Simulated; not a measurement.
# Pd4Ge4, a composed functional: a self-consistent calculation at fixed positions

Program: an electronic-structure code (development build), plane waves with its own PAW datasets. The cell is a known structure type with other elements put in, then strained and with its atoms displaced. It was generated, and needn't be a real material.

## Input

Lengths are in Å, energies in eV and positions fractional. Keys for the starting density, mixing and convergence are left out.

```yaml
crystal:
  lattice:
    - [6.204455, 0.007785, -0.014554]
    - [0.007107, 5.628407, -0.023569]
    - [-0.008023, -0.014232, 3.395907]
  atoms:
    - { symbol: Pd, position: [0.199723, 0.965745, 0.179505] }
    - { symbol: Pd, position: [0.839254, 0.983402, 0.793996] }
    - { symbol: Pd, position: [0.715264, 0.49339, 0.706131] }
    - { symbol: Pd, position: [0.313624, 0.50456, 0.236318] }
    - { symbol: Ge, position: [0.599755, 0.190627, 0.182639] }
    - { symbol: Ge, position: [0.443, 0.745003, 0.678515] }
    - { symbol: Ge, position: [0.084391, 0.308278, 0.761036] }
    - { symbol: Ge, position: [0.983126, 0.664829, 0.234894] }
kpoints:
  mp_grid: { grid: [3, 3, 5], shift: [0.0, 0.0, 0.5] }
magnetization:
  spin_polarized: false
scf:
  occupations: { method: fermi_dirac }
  lower_state_search: "off"
hamiltonian:
  pseudopotentials: { kind: paw }
  xc: { exchange: pbe, correlation: lyp }
basis:
  ecutwfc: 420
```

## Result

- Free energy: -45057.6925 eV per cell, -5632.2116 eV per atom (its zero depends on the PAW datasets)
- Energy extrapolated to zero smearing: -45057.6474 eV per cell
- Valence electrons: 128
- k-points at the start of the run: 23
- Spin: not polarised

Electrons near each atom are the smooth valence density's integral over a sphere (radii in Å: Pd 1.40, Ge 1.40). The spheres may overlap, only waves up to 11 Å⁻¹ are summed, and the values aren't ionic charges.

| Atom | Electrons |
|---|---|
| Pd 1 | 17.76 |
| Pd 2 | 17.63 |
| Pd 3 | 17.82 |
| Pd 4 | 18.07 |
| Ge 5 | 13.24 |
| Ge 6 | 13.70 |
| Ge 7 | 13.38 |
| Ge 8 | 13.75 |

Long-wave Fourier components of the smooth valence density, as its integral over the cell times exp(-iG·r), in electrons:

| h k l | d, Å | Re | Im |
|---|---|---|---|
| 1 0 0 | 6.204 | 5.22 | -2.83 |
| 0 1 0 | 5.628 | -6.95 | 4.75 |
| 1 1 0 | 4.174 | 14.6 | 2.16 |
| 1 -1 0 | 4.163 | 1.91 | 1.75 |
| 0 0 1 | 3.396 | 8.03 | 0.22 |
| 2 0 0 | 3.102 | -9.12 | -2.21 |
| 1 0 -1 | 2.985 | 32.7 | -4.95 |
| 1 0 1 | 2.973 | -21.0 | 0.00 |
| 0 1 -1 | 2.918 | 8.62 | -5.31 |
| 0 1 1 | 2.897 | 13.1 | -6.80 |
| 0 2 0 | 2.814 | 15.4 | -1.69 |
| 2 1 0 | 2.720 | -24.4 | 4.37 |
| 2 -1 0 | 2.714 | 21.9 | -6.75 |
| 1 1 -1 | 2.646 | -28.6 | 12.5 |

This state isn't known to be the ground state.
